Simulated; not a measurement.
# Zr2Si4, PBE: a self-consistent calculation at fixed positions

Program: an electronic-structure code (development build), plane waves with its own PAW datasets. The cell is strained, with displaced atoms. It was generated, and needn't be a real material.

## Input

Lengths are in Å, energies in eV and positions fractional. Keys for the starting density, mixing and convergence are left out.

```yaml
crystal:
  lattice:
    - [3.742339, -0.037667, 0.037571]
    - [1.945136, -7.580436, -0.008114]
    - [-0.037066, -0.013514, -3.617523]
  atoms:
    - { symbol: Zr, position: [0.097094, 0.829002, 0.739613] }
    - { symbol: Zr, position: [0.849888, 0.212517, 0.300979] }
    - { symbol: Si, position: [0.659265, 0.56048, 0.727097] }
    - { symbol: Si, position: [0.260827, 0.48108, 0.240653] }
    - { symbol: Si, position: [0.368495, 0.301981, 0.739017] }
    - { symbol: Si, position: [0.620774, 0.697096, 0.22836] }
kpoints:
  mp_grid: { grid: [5, 3, 5], shift: [0.0, 0.5, 0.5] }
magnetization:
  spin_polarized: false
scf:
  occupations: { method: fermi_dirac }
  lower_state_search: "off"
hamiltonian:
  pseudopotentials: { kind: paw }
  xc: pbe
basis:
  ecutwfc: 420
```

## Result

- Free energy: -10907.6188 eV per cell, -1817.9365 eV per atom (its zero depends on the PAW datasets)
- Energy extrapolated to zero smearing: -10907.5515 eV per cell
- Valence electrons: 40
- k-points at the start of the run: 38
- Spin: not polarised

Electrons near each atom are the smooth valence density's integral over a sphere (radii in Å: Zr 1.40, Si 1.40). The spheres may overlap, only waves up to 11 Å⁻¹ are summed, and the values aren't ionic charges.

| Atom | Electrons |
|---|---|
| Zr 1 | 10.12 |
| Zr 2 | 10.26 |
| Si 3 | 4.25 |
| Si 4 | 4.02 |
| Si 5 | 4.01 |
| Si 6 | 4.23 |

Long-wave Fourier components of the smooth valence density, as its integral over the cell times exp(-iG·r), in electrons:

| h k l | d, Å | Re | Im |
|---|---|---|---|
| 0 1 0 | 7.560 | -0.96 | -0.17 |
| 0 2 0 | 3.780 | -10.7 | 1.97 |
| 1 1 0 | 3.649 | 11.9 | 0.42 |
| 0 0 1 | 3.617 | -2.80 | 0.34 |
| 1 0 0 | 3.615 | 6.53 | 1.38 |
| 0 1 1 | 3.272 | -10.4 | 3.59 |
| 0 1 -1 | 3.253 | 9.15 | 0.15 |
| 1 2 0 | 3.033 | 1.90 | 0.18 |
| 1 -1 0 | 2.976 | -1.56 | -0.91 |
| 0 2 1 | 2.623 | -4.74 | 1.64 |
| 0 2 -1 | 2.603 | 7.72 | -0.81 |
| 1 1 -1 | 2.592 | 2.16 | 0.23 |
| 1 0 -1 | 2.585 | -7.39 | -2.09 |
| 1 1 1 | 2.546 | -5.52 | 0.61 |

This state isn't known to be the ground state.
